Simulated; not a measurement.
# B15, a composed functional: a self-consistent calculation at fixed positions

Program: an electronic-structure code (development build), plane waves with its own PAW datasets. The cell matches entry 9017472 of the Crystallography Open Database, at 1.009 times its volume per atom.

## Input

Lengths are in Å, energies in eV and positions fractional. Keys for the starting density, mixing and convergence are left out.

```yaml
crystal:
  lattice:
    - [2.805629, 1.619832, 4.037618]
    - [-2.805629, 1.619832, 4.037618]
    - [0.0, -3.239664, 4.037618]
  atoms:
    - { symbol: B, position: [0.5, 0.5, 0.5] }
    - { symbol: B, position: [0.8039, 0.3161, 0.8039] }
    - { symbol: B, position: [0.8039, 0.8039, 0.3161] }
    - { symbol: B, position: [0.3161, 0.8039, 0.8039] }
    - { symbol: B, position: [0.1961, 0.6839, 0.1961] }
    - { symbol: B, position: [0.6839, 0.1961, 0.1961] }
    - { symbol: B, position: [0.1961, 0.1961, 0.6839] }
    - { symbol: B, position: [0.006, 0.3295, 0.006] }
    - { symbol: B, position: [0.006, 0.006, 0.3295] }
    - { symbol: B, position: [0.3295, 0.006, 0.006] }
    - { symbol: B, position: [0.994, 0.6705, 0.994] }
    - { symbol: B, position: [0.6705, 0.994, 0.994] }
    - { symbol: B, position: [0.994, 0.994, 0.6705] }
    - { symbol: B, position: [0.6192, 0.6192, 0.6192] }
    - { symbol: B, position: [0.3808, 0.3808, 0.3808] }
kpoints:
  mp_grid: { grid: [4, 4, 4], shift: [0.0, 0.0, 0.0] }
magnetization:
  spin_polarized: false
scf:
  occupations: { method: fermi_dirac, width: 0.0441 }
  lower_state_search: "off"
hamiltonian:
  pseudopotentials: { kind: paw }
  xc:
    exchange: { pbe: { weight: 1.0, kappa: 0.714, mu: 0.1054 } }
    correlation: pbesol
basis:
  ecutwfc: 420
```

## Result

- Free energy: -2271.7954 eV per cell, -151.4530 eV per atom (its zero depends on the PAW datasets)
- Energy extrapolated to zero smearing: -2271.7789 eV per cell
- Valence electrons: 45
- k-points at the start of the run: 13
- Spin: not polarised

Electrons near each atom are the smooth valence density's integral over a sphere (radii in Å: B 1.15). The spheres may overlap, only waves up to 11 Å⁻¹ are summed, and the values aren't ionic charges.

| Atom | Electrons |
|---|---|
| B 1 | 3.30 |
| B 2 | 3.65 |
| B 3 | 3.65 |
| B 4 | 3.65 |
| B 5 | 3.65 |
| B 6 | 3.65 |
| B 7 | 3.65 |
| B 8 | 3.47 |
| B 9 | 3.47 |
| B 10 | 3.47 |
| B 11 | 3.47 |
| B 12 | 3.47 |
| B 13 | 3.47 |
| B 14 | 4.04 |
| B 15 | 4.04 |

Long-wave Fourier components of the smooth valence density, as its integral over the cell times exp(-iG·r), in electrons:

| h k l | d, Å | Re | Im |
|---|---|---|---|
| 0 0 1 | 4.510 | 2.24 | 0.00 |
| 0 1 0 | 4.510 | 2.24 | 0.00 |
| 1 0 0 | 4.510 | 2.24 | 0.00 |
| 1 1 1 | 4.038 | 4.73 | 0.00 |
| 0 1 1 | 3.790 | 4.40 | 0.00 |
| 1 0 1 | 3.790 | 4.40 | 0.00 |
| 1 1 0 | 3.790 | 4.40 | 0.00 |
| 0 1 -1 | 2.806 | 1.68 | 0.00 |
| 1 0 -1 | 2.806 | 1.68 | 0.00 |
| 1 -1 0 | 2.806 | 1.68 | 0.00 |
| 1 1 2 | 2.570 | -5.31 | 0.00 |
| 1 2 1 | 2.570 | -5.31 | 0.00 |
| 2 1 1 | 2.570 | -5.31 | 0.00 |
| 1 1 -1 | 2.382 | -6.84 | 0.00 |

This state isn't known to be the ground state.
